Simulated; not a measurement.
# F10As2, LDA: a self-consistent calculation at fixed positions

Program: an electronic-structure code (development build), plane waves with its own PAW datasets. The cell is strained, with displaced atoms. It was generated, and needn't be a real material. It carries a charge of -2 e.

## Input

Lengths are in Å, energies in eV and positions fractional. Keys for the starting density, mixing and convergence are left out.

```yaml
crystal:
  lattice:
    - [2.963569, 5.107824, -0.012898]
    - [-2.930656, 5.088822, 0.003051]
    - [-0.017726, -0.006319, 6.529792]
  atoms:
    - { symbol: F, position: [0.33833, 0.325084, 0.996778] }
    - { symbol: F, position: [0.676327, 0.654097, 0.477665] }
    - { symbol: F, position: [0.333143, 0.33347, 0.522283] }
    - { symbol: F, position: [0.676018, 0.65314, 0.013822] }
    - { symbol: F, position: [0.1743, 0.16668, 0.24365] }
    - { symbol: F, position: [0.817989, 0.34086, 0.743546] }
    - { symbol: F, position: [0.649106, 0.167127, 0.248412] }
    - { symbol: F, position: [0.842943, 0.826616, 0.749906] }
    - { symbol: F, position: [0.16237, 0.66297, 0.246] }
    - { symbol: F, position: [0.334673, 0.836749, 0.745873] }
    - { symbol: As, position: [0.33035, 0.346347, 0.257861] }
    - { symbol: As, position: [0.668001, 0.654019, 0.734048] }
kpoints:
  mp_grid: { grid: [4, 4, 3], shift: [0.0, 0.0, 0.5] }
magnetization:
  spin_polarized: false
scf:
  occupations: { method: fermi_dirac }
  lower_state_search: "off"
hamiltonian:
  pseudopotentials: { kind: paw }
  xc: lda
total_charge: -2
basis:
  ecutwfc: 420
```

## Result

- Free energy: -17472.8995 eV per cell, -1456.0750 eV per atom (its zero depends on the PAW datasets)
- Energy extrapolated to zero smearing: -17472.8193 eV per cell
- Valence electrons: 102
- k-points at the start of the run: 26
- Spin: not polarised

Electrons near each atom are the smooth valence density's integral over a sphere (radii in Å: F 0.96, As 1.40). The spheres may overlap, only waves up to 11 Å⁻¹ are summed, and the values aren't ionic charges.

| Atom | Electrons |
|---|---|
| F 1 | 6.80 |
| F 2 | 6.82 |
| F 3 | 6.78 |
| F 4 | 6.73 |
| F 5 | 6.77 |
| F 6 | 6.88 |
| F 7 | 6.84 |
| F 8 | 6.74 |
| F 9 | 6.85 |
| F 10 | 6.78 |
| As 11 | 18.15 |
| As 12 | 17.60 |

Long-wave Fourier components of the smooth valence density, as the integral over the cell of the density times exp(-iG·r), in electrons:

| h k l | d, Å | Re | Im |
|---|---|---|---|
| 0 0 1 | 6.530 | -1.73 | -0.41 |
| 1 0 0 | 5.117 | -19.1 | 0.12 |
| 1 1 0 | 5.098 | -18.3 | 0.46 |
| 0 1 0 | 5.089 | -21.6 | -0.46 |
| 1 0 -1 | 4.039 | 29.5 | -1.23 |
| 1 1 -1 | 4.022 | -28.9 | -0.82 |
| 0 1 1 | 4.021 | -26.4 | -0.52 |
| 1 0 1 | 4.017 | -28.1 | -0.29 |
| 1 1 1 | 4.015 | 29.6 | 2.29 |
| 0 1 -1 | 4.007 | 28.8 | -0.87 |
| 0 0 2 | 3.265 | -31.9 | -3.39 |
| 2 1 0 | 2.953 | 30.3 | 0.90 |
| 1 -1 0 | 2.947 | 30.1 | -4.11 |
| 1 2 0 | 2.936 | 29.9 | 1.54 |

This state isn't known to be the ground state.
